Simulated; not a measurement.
# Rb6Hg6F18, r2SCAN: a self-consistent calculation at fixed positions

Program: an electronic-structure code (development build), plane waves with its own PAW datasets. The cell is a slab in vacuum. It was generated, and needn't be a real material.

## Input

Lengths are in Å, energies in eV and positions fractional. Keys for the starting density, mixing and convergence are left out.

```yaml
crystal:
  lattice:
    - [5.942933, 0.0, 0.0]
    - [-0.000514, -4.272957, 0.0]
    - [0.0, 0.0, 26.330791]
  atoms:
    - { symbol: Rb, position: [0.385158, 0.994275, 0.090443] }
    - { symbol: Rb, position: [0.869392, 0.037539, 0.209574] }
    - { symbol: Rb, position: [0.378678, 0.044227, 0.327021] }
    - { symbol: Rb, position: [0.879572, 0.091088, 0.4495] }
    - { symbol: Rb, position: [0.380614, 0.125215, 0.563801] }
    - { symbol: Rb, position: [0.890956, 0.108945, 0.678101] }
    - { symbol: Hg, position: [0.883876, 0.520042, 0.085572] }
    - { symbol: Hg, position: [0.393571, 0.542228, 0.206667] }
    - { symbol: Hg, position: [0.889067, 0.567372, 0.322514] }
    - { symbol: Hg, position: [0.403804, 0.604343, 0.43744] }
    - { symbol: Hg, position: [0.882974, 0.611758, 0.555975] }
    - { symbol: Hg, position: [0.357025, 0.639426, 0.678229] }
    - { symbol: F, position: [0.643286, 0.484513, 0.026074] }
    - { symbol: F, position: [0.116426, 0.550152, 0.150295] }
    - { symbol: F, position: [0.605149, 0.586675, 0.263076] }
    - { symbol: F, position: [0.130675, 0.57293, 0.383252] }
    - { symbol: F, position: [0.634687, 0.622351, 0.497654] }
    - { symbol: F, position: [0.135527, 0.637532, 0.622929] }
    - { symbol: F, position: [0.845948, 0.010361, 0.092791] }
    - { symbol: F, position: [0.36844, 0.052249, 0.212695] }
    - { symbol: F, position: [0.87326, 0.066295, 0.32103] }
    - { symbol: F, position: [0.364426, 0.110933, 0.445026] }
    - { symbol: F, position: [0.885394, 0.115224, 0.563077] }
    - { symbol: F, position: [0.389706, 0.128378, 0.676621] }
    - { symbol: F, position: [0.129539, 0.543937, 0.031896] }
    - { symbol: F, position: [0.636942, 0.541779, 0.143221] }
    - { symbol: F, position: [0.134365, 0.523421, 0.264565] }
    - { symbol: F, position: [0.62517, 0.568649, 0.377163] }
    - { symbol: F, position: [0.159132, 0.593941, 0.496737] }
    - { symbol: F, position: [0.618495, 0.649885, 0.620641] }
kpoints:
  mp_grid: { grid: [3, 4, 1], shift: [0.0, 0.0, 0.0] }
magnetization:
  spin_polarized: false
scf:
  occupations: { method: fermi_dirac }
  lower_state_search: "off"
hamiltonian:
  pseudopotentials: { kind: paw }
  xc: r2scan
basis:
  ecutwfc: 500
```

## Result

- Free energy: -117215.1601 eV per cell, -3907.1720 eV per atom (its zero depends on the PAW datasets)
- Energy extrapolated to zero smearing: -117215.0716 eV per cell
- Valence electrons: 300
- k-points at the start of the run: 7
- Spin: not polarised

Electrons near each atom are the smooth valence density's integral over a sphere (radii in Å: Rb 1.40, Hg 1.40, F 0.96). The spheres may overlap, only waves up to 11 Å⁻¹ are summed, and the values aren't ionic charges.

| Atom | Electrons |
|---|---|
| Rb 1 | 7.46 |
| Rb 2 | 7.46 |
| Rb 3 | 7.47 |
| Rb 4 | 7.47 |
| Rb 5 | 7.47 |
| Rb 6 | 7.45 |
| Hg 7 | 18.70 |
| Hg 8 | 18.83 |
| Hg 9 | 18.73 |
| Hg 10 | 18.83 |
| Hg 11 | 18.62 |
| Hg 12 | 18.84 |
| F 13 | 6.63 |
| F 14 | 6.72 |
| F 15 | 6.80 |
| F 16 | 6.76 |
| F 17 | 6.77 |
| F 18 | 6.79 |
| F 19 | 6.74 |
| F 20 | 6.76 |
| F 21 | 6.76 |
| F 22 | 6.76 |
| F 23 | 6.75 |
| F 24 | 6.73 |
| F 25 | 6.66 |
| F 26 | 6.74 |
| F 27 | 6.76 |
| F 28 | 6.78 |
| F 29 | 6.74 |
| F 30 | 6.73 |

Long-wave Fourier components of the smooth valence density, as its integral over the cell times exp(-iG·r), in electrons:

| h k l | d, Å | Re | Im |
|---|---|---|---|
| 0 0 1 | 26.331 | -71.7 | -80.6 |
| 0 0 2 | 13.165 | 5.43 | -63.9 |
| 0 0 3 | 8.777 | 16.0 | -9.57 |
| 0 0 4 | 6.583 | -15.1 | -2.63 |
| 1 0 0 | 5.943 | -1.83 | -0.69 |
| 1 0 1 | 5.797 | 18.0 | 5.38 |
| 1 0 -1 | 5.797 | -2.53 | 14.5 |
| 1 0 2 | 5.417 | 16.9 | 14.6 |
| 1 0 -2 | 5.417 | 13.7 | 21.7 |
| 0 0 5 | 5.266 | -19.3 | -29.3 |
| 1 0 3 | 4.921 | 4.41 | 9.15 |
| 1 0 -3 | 4.921 | 12.7 | -3.88 |
| 1 0 4 | 4.411 | 51.0 | -74.5 |
| 1 0 -4 | 4.411 | -72.2 | 55.3 |

This state isn't known to be the ground state.
